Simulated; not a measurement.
# Cd2N2Cr6, LDA +U: a self-consistent calculation at fixed positions

Program: an electronic-structure code (development build), plane waves with its own PAW datasets. The cell is a known structure type with other elements put in, at an estimated volume. It was generated, and needn't be a real material.

## Input

Lengths are in Å, energies in eV and positions fractional. Keys for the starting density, mixing and convergence are left out.

```yaml
crystal:
  lattice:
    - [4.02971856, 0.0, 0.0]
    - [0.0, 4.02971856, 0.0]
    - [0.0, 0.0, 8.05943711]
  atoms:
    - { symbol: Cd, position: [0.0, 0.0, 0.0] }
    - { symbol: Cd, position: [0.0, 0.0, 0.5] }
    - { symbol: "N", position: [0.5, 0.5, 0.25] }
    - { symbol: "N", position: [0.5, 0.5, 0.75] }
    - { symbol: Cr, position: [0.0, 0.5, 0.25], spin: 3.0 }
    - { symbol: Cr, position: [0.0, 0.5, 0.75], spin: 3.0 }
    - { symbol: Cr, position: [0.5, 0.0, 0.25], spin: 3.0 }
    - { symbol: Cr, position: [0.5, 0.0, 0.75], spin: 3.0 }
    - { symbol: Cr, position: [0.5, 0.5, 0.0], spin: 3.0 }
    - { symbol: Cr, position: [0.5, 0.5, 0.5], spin: 3.0 }
kpoints:
  mp_grid: { grid: [5, 5, 3], shift: [0.0, 0.0, 0.0] }
magnetization:
  spin_polarized: true
scf:
  occupations: { method: fermi_dirac }
hamiltonian:
  pseudopotentials: { kind: paw }
  xc: lda
  hubbard:
    projectors: all-electron-ortho-atomic
    sites: [{ species: Cr, l: d, u_eff: 2.55 }]
    double_counting: amf
basis:
  ecutwfc: 420
```

## Result

- Free energy: -36922.7806 eV per cell, -3692.2781 eV per atom (its zero depends on the PAW datasets)
- Energy extrapolated to zero smearing: -36922.6912 eV per cell
- Valence electrons: 134
- k-points at the start of the run: 38 (the crystal's symmetry wasn't imposed)
- Spin: collinear
- Total spin moment of the cell: about 2.6 μB

Electrons near each atom are the smooth valence density's integral over a sphere (radii in Å: Cd 1.40, N 1.02, Cr 1.40). The spheres may overlap, only waves up to 11 Å⁻¹ are summed, and the values aren't ionic charges. The spin moments are the program's own, from other spheres that don't overlap.

| Atom | Electrons | Spin moment, μB |
|---|---|---|
| Cd 1 | 19.04 | -0.01 |
| Cd 2 | 19.04 | -0.01 |
| N 3 | 5.08 | 0.01 |
| N 4 | 5.08 | 0.01 |
| Cr 5 | 13.61 | 0.10 |
| Cr 6 | 13.61 | 0.10 |
| Cr 7 | 13.61 | 0.89 |
| Cr 8 | 13.61 | 0.89 |
| Cr 9 | 13.61 | 0.11 |
| Cr 10 | 13.61 | 0.11 |

Long-wave Fourier components of the smooth valence density, as its integral over the cell times exp(-iG·r), in electrons:

| h k l | d, Å | Re | Im |
|---|---|---|---|
| 0 1 0 | 4.030 | 1.72 | 0.00 |
| 1 0 0 | 4.030 | 1.70 | 0.00 |
| 0 0 2 | 4.030 | 1.70 | 0.00 |
| 1 1 0 | 2.849 | 14.2 | 0.00 |
| 1 -1 0 | 2.849 | 14.2 | 0.00 |
| 0 1 2 | 2.849 | 14.2 | 0.00 |
| 0 1 -2 | 2.849 | 14.2 | 0.00 |
| 1 0 2 | 2.849 | 14.2 | 0.00 |
| 1 0 -2 | 2.849 | 14.2 | 0.00 |
| 1 1 2 | 2.327 | 62.5 | 0.00 |
| 1 1 -2 | 2.327 | 62.5 | 0.00 |
| 1 -1 2 | 2.327 | 62.5 | 0.00 |
| 1 -1 -2 | 2.327 | 62.5 | 0.00 |
| 0 2 0 | 2.015 | 62.6 | 0.00 |

This state isn't known to be the ground state.
